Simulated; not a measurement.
# CrKS2, LDA: a self-consistent calculation at fixed positions

Program: an electronic-structure code (development build), plane waves with its own PAW datasets. The cell is a known structure type with other elements put in, at an estimated volume. It was generated, and needn't be a real material.

## Input

Lengths are in Å, energies in eV and positions fractional. Keys for the starting density, mixing and convergence are left out.

```yaml
crystal:
  lattice:
    - [0.0, -1.97488938, 3.26636373]
    - [0.9814702, -3.68863966, 0.0]
    - [7.42220263, 0.0, 0.0]
  atoms:
    - { symbol: Cr, position: [0.0, 0.0, 0.0], spin: 3, spin_axis: [1.0, 0.0, 0.0] }
    - { symbol: K, position: [0.5, 0.0, 0.5] }
    - { symbol: S, position: [0.264, 0.472, 0.792] }
    - { symbol: S, position: [0.736, 0.528, 0.208] }
kpoints:
  mp_grid: { grid: [6, 6, 3], shift: [0.0, 0.0, 0.5] }
magnetization:
  noncollinear: true
  spin_orbit: false
  spin_spiral: { q: [0.0, 0.0, 0.0] }
scf:
  occupations: { method: gaussian, width: 0.043 }
hamiltonian:
  pseudopotentials: { kind: paw }
  xc: lda
basis:
  ecutwfc: 420
```

## Result

- Free energy: -6560.9305 eV per cell, -1640.2326 eV per atom (its zero depends on the PAW datasets)
- Energy extrapolated to zero smearing: -6560.9305 eV per cell
- Valence electrons: 35
- k-points at the start of the run: 34
- Spin: spinor wavefunctions

Electrons near each atom are the smooth valence density's integral over a sphere (radii in Å: Cr 1.40, K 1.40, S 1.32). The spheres may overlap, only waves up to 11 Å⁻¹ are summed, and the values aren't ionic charges. The spin moments are the program's own, under a smooth weight round each atom that overlaps its neighbours', so an atom can show some of a neighbour's spin and they needn't add up to the total. Each is in the spiral's frame at its atom.

| Atom | Electrons | Spin moment (x, y, z), μB |
|---|---|---|
| Cr 1 | 12.82 | 2.86, 0.00, 0.00 |
| K 2 | 7.90 | -0.01, 0.00, 0.00 |
| S 3 | 5.21 | -0.10, 0.00, 0.00 |
| S 4 | 5.21 | -0.10, 0.00, 0.00 |

Long-wave Fourier components of the smooth valence density, as its integral over the cell times exp(-iG·r), in electrons:

| h k l | d, Å | Re | Im |
|---|---|---|---|
| 0 0 1 | 7.088 | 7.69 | 0.00 |
| 0 0 2 | 3.544 | 10.1 | 0.00 |
| 1 1 0 | 3.266 | 3.82 | 0.00 |
| 0 1 1 | 3.266 | 3.82 | 0.00 |
| 1 0 0 | 3.266 | 3.82 | 0.00 |
| 0 1 0 | 3.156 | 9.23 | 0.00 |
| 1 1 1 | 3.156 | 9.23 | 0.00 |
| 1 0 -1 | 3.156 | 9.23 | 0.00 |
| 1 1 -1 | 2.807 | 18.0 | 0.00 |
| 0 1 2 | 2.807 | 18.0 | 0.00 |
| 1 0 1 | 2.807 | 18.0 | 0.00 |
| 0 1 -1 | 2.610 | 2.42 | 0.00 |
| 1 0 -2 | 2.610 | 2.42 | 0.00 |
| 1 1 2 | 2.610 | 2.42 | 0.00 |

This state isn't known to be the ground state.
